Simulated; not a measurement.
# Br6Cs2HoTb, PBE: a self-consistent calculation at fixed positions

Program: an electronic-structure code (development build), plane waves with its own PAW datasets. The cell is a known structure type with other elements put in, at an estimated volume. It was generated, and needn't be a real material.

## Input

Lengths are in Å, energies in eV and positions fractional. Keys for the starting density, mixing and convergence are left out.

```yaml
crystal:
  lattice:
    - [0.0, 5.64107601, 5.64107601]
    - [5.64107601, 0.0, 5.64107601]
    - [5.64107601, 5.64107601, 0.0]
  atoms:
    - { symbol: Br, position: [0.75, 0.25, 0.25] }
    - { symbol: Br, position: [0.25, 0.75, 0.25] }
    - { symbol: Br, position: [0.25, 0.75, 0.75] }
    - { symbol: Br, position: [0.75, 0.25, 0.75] }
    - { symbol: Br, position: [0.25, 0.25, 0.75] }
    - { symbol: Br, position: [0.75, 0.75, 0.25] }
    - { symbol: Cs, position: [0.25, 0.25, 0.25] }
    - { symbol: Cs, position: [0.75, 0.75, 0.75] }
    - { symbol: Ho, position: [0.5, 0.5, 0.5] }
    - { symbol: Tb, position: [0.0, 0.0, 0.0] }
kpoints:
  mp_grid: { grid: [3, 3, 3], shift: [0.0, 0.0, 0.0] }
magnetization:
  spin_polarized: true
scf:
  occupations: { method: gaussian, width: 0.1869 }
hamiltonian:
  pseudopotentials: { kind: paw }
  xc: pbe
basis:
  ecutwfc: 420
```

## Result

- Free energy: -49321.6900 eV per cell, -4932.1690 eV per atom (its zero depends on the PAW datasets)
- Energy extrapolated to zero smearing: -49321.6284 eV per cell
- Valence electrons: 100
- k-points at the start of the run: 14 (the crystal's symmetry wasn't imposed)
- Spin: collinear
- Total spin moment of the cell: about 8.7 μB

Electrons near each atom are the smooth valence density's integral over a sphere (radii in Å: Br 1.40, Cs 1.40, Ho 1.40, Tb 1.40). The spheres may overlap, only waves up to 11 Å⁻¹ are summed, and the values aren't ionic charges. The spin moments are the program's own, from other spheres that don't overlap.

| Atom | Electrons | Spin moment, μB |
|---|---|---|
| Br 1 | 6.16 | -0.01 |
| Br 2 | 6.15 | -0.01 |
| Br 3 | 6.16 | -0.01 |
| Br 4 | 6.15 | -0.01 |
| Br 5 | 6.15 | -0.01 |
| Br 6 | 6.15 | -0.01 |
| Cs 7 | 6.67 | 0.00 |
| Cs 8 | 6.67 | 0.00 |
| Ho 9 | 19.03 | 3.13 |
| Tb 10 | 16.89 | 5.37 |

Long-wave Fourier components of the smooth valence density, as its integral over the cell times exp(-iG·r), in electrons:

| h k l | d, Å | Re | Im |
|---|---|---|---|
| 0 0 1 | 6.514 | -2.04 | 0.00 |
| 0 1 0 | 6.514 | -2.05 | 0.00 |
| 1 0 0 | 6.514 | -2.04 | 0.00 |
| 1 1 1 | 6.514 | -2.04 | 0.00 |
| 0 1 1 | 5.641 | 32.5 | 0.00 |
| 1 0 1 | 5.641 | 32.5 | 0.00 |
| 1 1 0 | 5.641 | 32.5 | 0.00 |
| 0 1 -1 | 3.989 | 30.5 | 0.00 |
| 1 0 -1 | 3.989 | 30.5 | 0.00 |
| 1 1 2 | 3.989 | 30.5 | 0.00 |
| 1 2 1 | 3.989 | 30.5 | 0.00 |
| 1 -1 0 | 3.989 | 30.5 | 0.00 |
| 2 1 1 | 3.989 | 30.5 | 0.00 |
| 0 1 2 | 3.402 | -2.02 | 0.00 |

This state isn't known to be the ground state. An open f shell has many self-consistent states, and a run often ends in a higher one.
